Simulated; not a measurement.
# SmCd2, PBE: a self-consistent calculation at fixed positions

Program: an electronic-structure code (development build), plane waves with its own PAW datasets. The cell is strained, with displaced atoms. It was generated, and needn't be a real material.

## Input

Lengths are in Å, energies in eV and positions fractional. Keys for the starting density, mixing and convergence are left out.

```yaml
crystal:
  lattice:
    - [2.518895, 4.305528, -0.078256]
    - [-2.552158, 4.324732, -0.033754]
    - [-0.030907, -0.044914, 3.418066]
  atoms:
    - { symbol: Sm, position: [0.989865, 0.982288, 0.001072] }
    - { symbol: Cd, position: [0.362967, 0.294184, 0.399913] }
    - { symbol: Cd, position: [0.664444, 0.680184, 0.587174] }
kpoints:
  mp_grid: { grid: [4, 4, 5], shift: [0.0, 0.5, 0.5] }
magnetization:
  spin_polarized: false
scf:
  occupations: { method: fermi_dirac }
  lower_state_search: "off"
hamiltonian:
  pseudopotentials: { kind: paw }
  xc: pbe
basis:
  ecutwfc: 420
```

## Result

- Free energy: -24749.6496 eV per cell, -8249.8832 eV per atom (its zero depends on the PAW datasets)
- Energy extrapolated to zero smearing: -24749.2483 eV per cell
- Valence electrons: 56
- k-points at the start of the run: 40
- Spin: not polarised

Electrons near each atom are the smooth valence density's integral over a sphere (radii in Å: Sm 1.40, Cd 1.40). The spheres may overlap, only waves up to 11 Å⁻¹ are summed, and the values aren't ionic charges.

| Atom | Electrons |
|---|---|
| Sm 1 | 13.73 |
| Cd 2 | 18.81 |
| Cd 3 | 18.81 |

Long-wave Fourier components of the smooth valence density, as its integral over the cell times exp(-iG·r), in electrons:

| h k l | d, Å | Re | Im |
|---|---|---|---|
| 0 1 0 | 4.387 | 0.03 | 0.36 |
| 1 0 0 | 4.356 | -7.52 | 2.39 |
| 1 1 0 | 4.314 | -6.82 | 2.12 |
| 0 0 1 | 3.417 | -14.6 | -1.05 |
| 1 0 -1 | 2.727 | 31.1 | -2.43 |
| 1 1 -1 | 2.713 | 7.69 | 1.40 |
| 0 1 1 | 2.699 | 2.06 | 0.12 |
| 0 1 -1 | 2.693 | 27.8 | 1.71 |
| 1 0 1 | 2.652 | 8.46 | 0.39 |
| 1 1 1 | 2.645 | 30.1 | 2.04 |
| 1 -1 0 | 2.535 | 29.6 | -4.11 |
| 1 2 0 | 2.510 | 29.5 | 3.72 |
| 2 1 0 | 2.493 | 29.9 | -0.45 |
| 0 2 0 | 2.193 | -9.38 | -1.15 |

This state isn't known to be the ground state.
